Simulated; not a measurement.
# Cs4Sn2Mg4, PBE with spin-orbit coupling: a self-consistent calculation at fixed positions

Program: an electronic-structure code (development build), plane waves with its own PAW datasets. The cell is a known structure type with other elements put in, then strained and with its atoms displaced. It was generated, and needn't be a real material.

## Input

Lengths are in Å, energies in eV and positions fractional. Keys for the starting density, mixing and convergence are left out.

```yaml
crystal:
  lattice:
    - [0.03759, 0.114852, 6.5787]
    - [7.248668, -3.600681, 3.265102]
    - [7.329425, 3.824994, -3.185861]
  atoms:
    - { symbol: Cs, position: [0.355939, 0.009057, 0.700459] }
    - { symbol: Cs, position: [0.659661, 0.984353, 0.298297] }
    - { symbol: Cs, position: [0.161833, 0.694446, 0.010851] }
    - { symbol: Cs, position: [0.858851, 0.303883, 0.993162] }
    - { symbol: Sn, position: [0.253427, 0.500114, 0.502679] }
    - { symbol: Sn, position: [0.757169, 0.503655, 0.503679] }
    - { symbol: Mg, position: [0.317596, 0.771629, 0.418494] }
    - { symbol: Mg, position: [0.659984, 0.229879, 0.573605] }
    - { symbol: Mg, position: [0.181331, 0.414875, 0.781554] }
    - { symbol: Mg, position: [0.807468, 0.588882, 0.21434] }
kpoints:
  mp_grid: { grid: [4, 3, 3], shift: [0.5, 0.0, 0.0] }
magnetization:
  noncollinear: true
  spin_orbit: true
scf:
  occupations: { method: methfessel_paxton, width: 0.1327 }
hamiltonian:
  pseudopotentials: { kind: paw_fr }
  xc: pbe
basis:
  ecutwfc: 420
```

## Result

- Free energy: -42443.1523 eV per cell, -4244.3152 eV per atom (its zero depends on the PAW datasets)
- Energy extrapolated to zero smearing: -42443.1523 eV per cell
- Valence electrons: 104
- k-points at the start of the run: 18
- Spin: spinor wavefunctions, with every site's spin moment under 0.01 μB

Electrons near each atom are the smooth valence density's integral over a sphere (radii in Å: Cs 1.40, Sn 1.40, Mg 1.40). The spheres may overlap, only waves up to 11 Å⁻¹ are summed, and the values aren't ionic charges.

| Atom | Electrons |
|---|---|
| Cs 1 | 6.72 |
| Cs 2 | 6.72 |
| Cs 3 | 6.71 |
| Cs 4 | 6.71 |
| Sn 5 | 12.59 |
| Sn 6 | 12.56 |
| Mg 7 | 9.17 |
| Mg 8 | 9.12 |
| Mg 9 | 9.10 |
| Mg 10 | 9.06 |

Long-wave Fourier components of the smooth valence density, as its integral over the cell times exp(-iG·r), in electrons:

| h k l | d, Å | Re | Im |
|---|---|---|---|
| 0 1 1 | 7.286 | 30.4 | -0.73 |
| 0 0 1 | 6.779 | -27.5 | -0.05 |
| 0 1 0 | 6.610 | -28.8 | 0.73 |
| 1 1 0 | 6.017 | -1.48 | 0.43 |
| 1 0 -1 | 5.971 | 0.26 | 0.33 |
| 1 0 0 | 5.040 | -1.26 | -0.45 |
| 1 1 -1 | 4.872 | -0.39 | -0.33 |
| 1 1 1 | 4.202 | -12.4 | -2.60 |
| 0 1 2 | 4.141 | -27.2 | 0.56 |
| 1 -1 -1 | 4.091 | 11.2 | 2.05 |
| 1 0 -2 | 4.073 | -12.4 | -1.17 |
| 1 2 0 | 4.027 | 12.0 | 1.35 |
| 0 2 1 | 4.027 | -26.1 | 1.21 |
| 1 2 1 | 3.926 | -0.85 | 0.35 |

This state isn't known to be the ground state.
